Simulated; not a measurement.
# Bi2Au3Mg2, r2SCAN: a self-consistent calculation at fixed positions

Program: an electronic-structure code (development build), plane waves with its own PAW datasets. The system is an isolated atom, molecule or cluster in a periodic box.

## Input

Lengths are in Å, energies in eV and positions fractional. Keys for the starting density, mixing and convergence are left out.

```yaml
crystal:
  lattice:
    - [13.127967, 0.0, 0.0]
    - [0.0, 12.338295, 0.0]
    - [0.0, 0.0, 12.086137]
  atoms:
    - { symbol: Bi, position: [0.414329194, 0.489317338, 0.537251488] }
    - { symbol: Au, position: [0.623194842, 0.479378422, 0.501531268] }
    - { symbol: Au, position: [0.383242765, 0.652287594, 0.696169303] }
    - { symbol: Mg, position: [0.524912474, 0.536549213, 0.303830697] }
    - { symbol: Au, position: [0.355182317, 0.297621302, 0.613417243] }
    - { symbol: Bi, position: [0.720281191, 0.437255623, 0.686677883] }
    - { symbol: Mg, position: [0.279718809, 0.702378698, 0.506679535] }
kpoints:
  mp_grid: { grid: [1, 1, 1], shift: [0.0, 0.0, 0.0] }
magnetization:
  spin_polarized: true
scf:
  occupations: { method: gaussian, width: 0.0124 }
hamiltonian:
  pseudopotentials: { kind: paw }
  xc: r2scan
basis:
  ecutwfc: 500
```

## Result

- Free energy: -68156.8293 eV per cell, -9736.6899 eV per atom (its zero depends on the PAW datasets)
- Energy extrapolated to zero smearing: -68156.8293 eV per cell
- Valence electrons: 107
- k-points at the start of the run: 1
- Spin: collinear
- Total spin moment of the cell: about 1.0 μB

Electrons near each atom are the smooth valence density's integral over a sphere (radii in Å: Bi 1.40, Au 1.40, Mg 1.40). The spheres may overlap, only waves up to 11 Å⁻¹ are summed, and the values aren't ionic charges. The spin moments are the program's own, from other spheres that don't overlap.

| Atom | Electrons | Spin moment, μB |
|---|---|---|
| Bi 1 | 12.81 | -0.06 |
| Au 2 | 17.85 | 0.00 |
| Au 3 | 17.75 | -0.01 |
| Mg 4 | 8.68 | -0.09 |
| Au 5 | 17.75 | 0.02 |
| Bi 6 | 12.77 | 0.45 |
| Mg 7 | 8.69 | -0.11 |

Long-wave Fourier components of the smooth valence density, as its integral over the cell times exp(-iG·r), in electrons:

| h k l | d, Å | Re | Im |
|---|---|---|---|
| 1 0 0 | 13.128 | -64.7 | -15.2 |
| 0 1 0 | 12.338 | -74.1 | -0.17 |
| 0 0 1 | 12.086 | -70.8 | 37.6 |
| 1 1 0 | 8.991 | 58.3 | -6.18 |
| 1 -1 0 | 8.991 | 36.2 | -4.86 |
| 1 0 1 | 8.892 | 54.3 | -4.13 |
| 1 0 -1 | 8.892 | 31.5 | 28.9 |
| 0 1 1 | 8.634 | 53.2 | -16.0 |
| 0 1 -1 | 8.634 | 45.1 | 23.6 |
| 1 1 1 | 7.214 | -37.6 | 9.43 |
| 1 1 -1 | 7.214 | -36.6 | -13.2 |
| 1 -1 1 | 7.214 | -29.0 | 7.56 |
| 1 -1 -1 | 7.214 | -26.5 | 7.08 |
| 2 0 0 | 6.564 | -7.90 | 23.6 |

This state isn't known to be the ground state.
